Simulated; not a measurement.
# Br2Ba2H2, r2SCAN: a self-consistent calculation at fixed positions

Program: an electronic-structure code (development build), plane waves with its own PAW datasets. The cell is strained, with displaced atoms. It was generated, and needn't be a real material.

## Input

Lengths are in Å, energies in eV and positions fractional. Keys for the starting density, mixing and convergence are left out.

```yaml
crystal:
  lattice:
    - [4.531708, 0.024776, 0.013891]
    - [0.024776, 4.592881, -0.043725]
    - [0.022651, -0.071298, 7.372655]
  atoms:
    - { symbol: Br, position: [0.182882, 0.21895, 0.695408] }
    - { symbol: Br, position: [0.751495, 0.703432, 0.306414] }
    - { symbol: Ba, position: [0.215899, 0.255408, 0.203348] }
    - { symbol: Ba, position: [0.744414, 0.717773, 0.776016] }
    - { symbol: H, position: [0.715286, 0.249966, 0.991105] }
    - { symbol: H, position: [0.235182, 0.741813, 0.998416] }
kpoints:
  mp_grid: { grid: [4, 4, 3], shift: [0.0, 0.5, 0.0] }
magnetization:
  spin_polarized: false
scf:
  occupations: { method: fermi_dirac, width: 0.0112 }
  lower_state_search: "off"
hamiltonian:
  pseudopotentials: { kind: paw }
  xc: r2scan
basis:
  ecutwfc: 500
```

## Result

- Free energy: -17555.9047 eV per cell, -2925.9841 eV per atom (its zero depends on the PAW datasets)
- Energy extrapolated to zero smearing: -17555.9047 eV per cell
- Valence electrons: 36
- k-points at the start of the run: 24
- Spin: not polarised

Electrons near each atom are the smooth valence density's integral over a sphere (radii in Å: Br 1.40, Ba 1.40, H 0.66). The spheres may overlap, only waves up to 11 Å⁻¹ are summed, and the values aren't ionic charges.

| Atom | Electrons |
|---|---|
| Br 1 | 6.17 |
| Br 2 | 6.17 |
| Ba 3 | 7.33 |
| Ba 4 | 7.34 |
| H 5 | 0.64 |
| H 6 | 0.63 |

Long-wave Fourier components of the smooth valence density, as the integral over the cell of the density times exp(-iG·r), in electrons:

| h k l | d, Å | Re | Im |
|---|---|---|---|
| 0 0 1 | 7.372 | 1.62 | 0.33 |
| 0 1 0 | 4.592 | -1.92 | -0.24 |
| 1 0 0 | 4.531 | 2.97 | 0.55 |
| 0 1 -1 | 3.932 | 1.81 | -1.78 |
| 1 0 1 | 3.871 | -2.55 | -0.41 |
| 0 1 1 | 3.864 | -1.98 | 0.44 |
| 1 0 -1 | 3.850 | 1.58 | -1.18 |
| 0 0 2 | 3.686 | -12.5 | -0.90 |
| 1 1 0 | 3.243 | -11.8 | -4.17 |
| 1 -1 0 | 3.208 | 12.1 | -0.16 |
| 1 1 -1 | 2.979 | 0.96 | 0.49 |
| 1 -1 1 | 2.961 | -2.17 | 0.18 |
| 1 1 1 | 2.959 | 2.93 | 1.23 |
| 1 -1 -1 | 2.922 | -2.01 | -0.15 |

This state isn't known to be the ground state.
